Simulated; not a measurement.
# Al15N16, r2SCAN: a self-consistent calculation at fixed positions

Program: an electronic-structure code (development build), plane waves with its own PAW datasets. The cell is a crystal's, with a point defect. It was generated, and needn't be a real material.

## Input

Lengths are in Å, energies in eV and positions fractional. Keys for the starting density, mixing and convergence are left out.

```yaml
crystal:
  lattice:
    - [6.19855828, 0.0, 0.0]
    - [-3.09927914, 5.36810894, 0.0]
    - [0.0, 0.0, 10.01067162]
  atoms:
    - { symbol: Al, position: [0.166666667, 0.833333333, 0.5] }
    - { symbol: Al, position: [0.166666667, 0.333333333, 0.0] }
    - { symbol: Al, position: [0.166666667, 0.333333333, 0.5] }
    - { symbol: Al, position: [0.666666667, 0.833333333, 0.0] }
    - { symbol: Al, position: [0.666666667, 0.833333333, 0.5] }
    - { symbol: Al, position: [0.666666667, 0.333333333, 0.0] }
    - { symbol: Al, position: [0.666666667, 0.333333333, 0.5] }
    - { symbol: Al, position: [0.333333333, 0.666666667, 0.25] }
    - { symbol: Al, position: [0.333333333, 0.666666667, 0.75] }
    - { symbol: Al, position: [0.333333333, 0.166666667, 0.25] }
    - { symbol: Al, position: [0.333333333, 0.166666667, 0.75] }
    - { symbol: Al, position: [0.833333333, 0.666666667, 0.25] }
    - { symbol: Al, position: [0.833333333, 0.666666667, 0.75] }
    - { symbol: Al, position: [0.833333333, 0.166666667, 0.25] }
    - { symbol: Al, position: [0.833333333, 0.166666667, 0.75] }
    - { symbol: "N", position: [0.166666667, 0.833333333, 0.1895], spin: 0.75 }
    - { symbol: "N", position: [0.166666667, 0.833333333, 0.6895] }
    - { symbol: "N", position: [0.166666667, 0.333333333, 0.1895] }
    - { symbol: "N", position: [0.166666667, 0.333333333, 0.6895] }
    - { symbol: "N", position: [0.666666667, 0.833333333, 0.1895] }
    - { symbol: "N", position: [0.666666667, 0.833333333, 0.6895] }
    - { symbol: "N", position: [0.666666667, 0.333333333, 0.1895] }
    - { symbol: "N", position: [0.666666667, 0.333333333, 0.6895] }
    - { symbol: "N", position: [0.333333333, 0.666666667, 0.4395] }
    - { symbol: "N", position: [0.333333333, 0.666666667, 0.9395], spin: 0.75 }
    - { symbol: "N", position: [0.333333333, 0.166666667, 0.4395] }
    - { symbol: "N", position: [0.333333333, 0.166666667, 0.9395], spin: 0.75 }
    - { symbol: "N", position: [0.833333333, 0.666666667, 0.4395] }
    - { symbol: "N", position: [0.833333333, 0.666666667, 0.9395], spin: 0.75 }
    - { symbol: "N", position: [0.833333333, 0.166666667, 0.4395] }
    - { symbol: "N", position: [0.833333333, 0.166666667, 0.9395] }
kpoints:
  mp_grid: { grid: [4, 4, 2], shift: [0.0, 0.0, 0.5] }
magnetization:
  spin_polarized: true
scf:
  occupations: { method: fermi_dirac }
hamiltonian:
  pseudopotentials: { kind: paw }
  xc: r2scan
basis:
  ecutwfc: 500
```

## Result

- Free energy: -14305.2147 eV per cell, -461.4585 eV per atom (its zero depends on the PAW datasets)
- Energy extrapolated to zero smearing: -14305.2015 eV per cell
- Valence electrons: 125
- k-points at the start of the run: 5
- Spin: collinear
- Total spin moment of the cell: about 3.0 μB

Electrons near each atom are the smooth valence density's integral over a sphere (radii in Å: Al 1.40, N 1.02). The spheres may overlap, only waves up to 11 Å⁻¹ are summed, and the values aren't ionic charges. The spin moments are the program's own, from other spheres that don't overlap.

| Atom | Electrons | Spin moment, μB |
|---|---|---|
| Al 1 | 3.45 | 0.00 |
| Al 2 | 3.42 | 0.00 |
| Al 3 | 3.44 | 0.00 |
| Al 4 | 3.42 | 0.00 |
| Al 5 | 3.44 | 0.00 |
| Al 6 | 3.42 | 0.00 |
| Al 7 | 3.44 | 0.00 |
| Al 8 | 3.44 | 0.00 |
| Al 9 | 3.43 | 0.00 |
| Al 10 | 3.44 | 0.00 |
| Al 11 | 3.43 | 0.00 |
| Al 12 | 3.44 | 0.00 |
| Al 13 | 3.43 | 0.00 |
| Al 14 | 3.45 | 0.00 |
| Al 15 | 3.44 | 0.00 |
| N 16 | 4.92 | 0.54 |
| N 17 | 5.21 | 0.02 |
| N 18 | 5.22 | 0.00 |
| N 19 | 5.22 | 0.02 |
| N 20 | 5.22 | 0.00 |
| N 21 | 5.22 | 0.02 |
| N 22 | 5.22 | 0.00 |
| N 23 | 5.22 | 0.02 |
| N 24 | 5.21 | 0.03 |
| N 25 | 4.93 | 0.51 |
| N 26 | 5.21 | 0.03 |
| N 27 | 4.93 | 0.51 |
| N 28 | 5.21 | 0.03 |
| N 29 | 4.93 | 0.51 |
| N 30 | 5.22 | 0.00 |
| N 31 | 5.22 | 0.00 |

Long-wave Fourier components of the smooth valence density, as its integral over the cell times exp(-iG·r), in electrons:

| h k l | d, Å | Re | Im |
|---|---|---|---|
| 0 0 1 | 10.011 | -2.53 | 0.00 |
| 0 1 0 | 5.368 | -0.83 | -1.60 |
| 1 0 0 | 5.368 | -0.83 | 1.60 |
| 1 -1 0 | 5.368 | 0.83 | 1.60 |
| 0 0 2 | 5.005 | -1.65 | -0.11 |
| 0 1 1 | 4.731 | -0.78 | -1.26 |
| 0 1 -1 | 4.731 | -0.63 | -1.41 |
| 1 0 1 | 4.731 | -0.63 | 1.41 |
| 1 0 -1 | 4.731 | -0.78 | 1.26 |
| 1 -1 1 | 4.731 | 0.78 | 1.26 |
| 1 -1 -1 | 4.731 | 0.63 | 1.41 |
| 0 1 2 | 3.661 | -0.36 | -0.71 |
| 0 1 -2 | 3.661 | -0.39 | -0.87 |
| 1 0 2 | 3.661 | -0.39 | 0.87 |

This state isn't known to be the ground state.
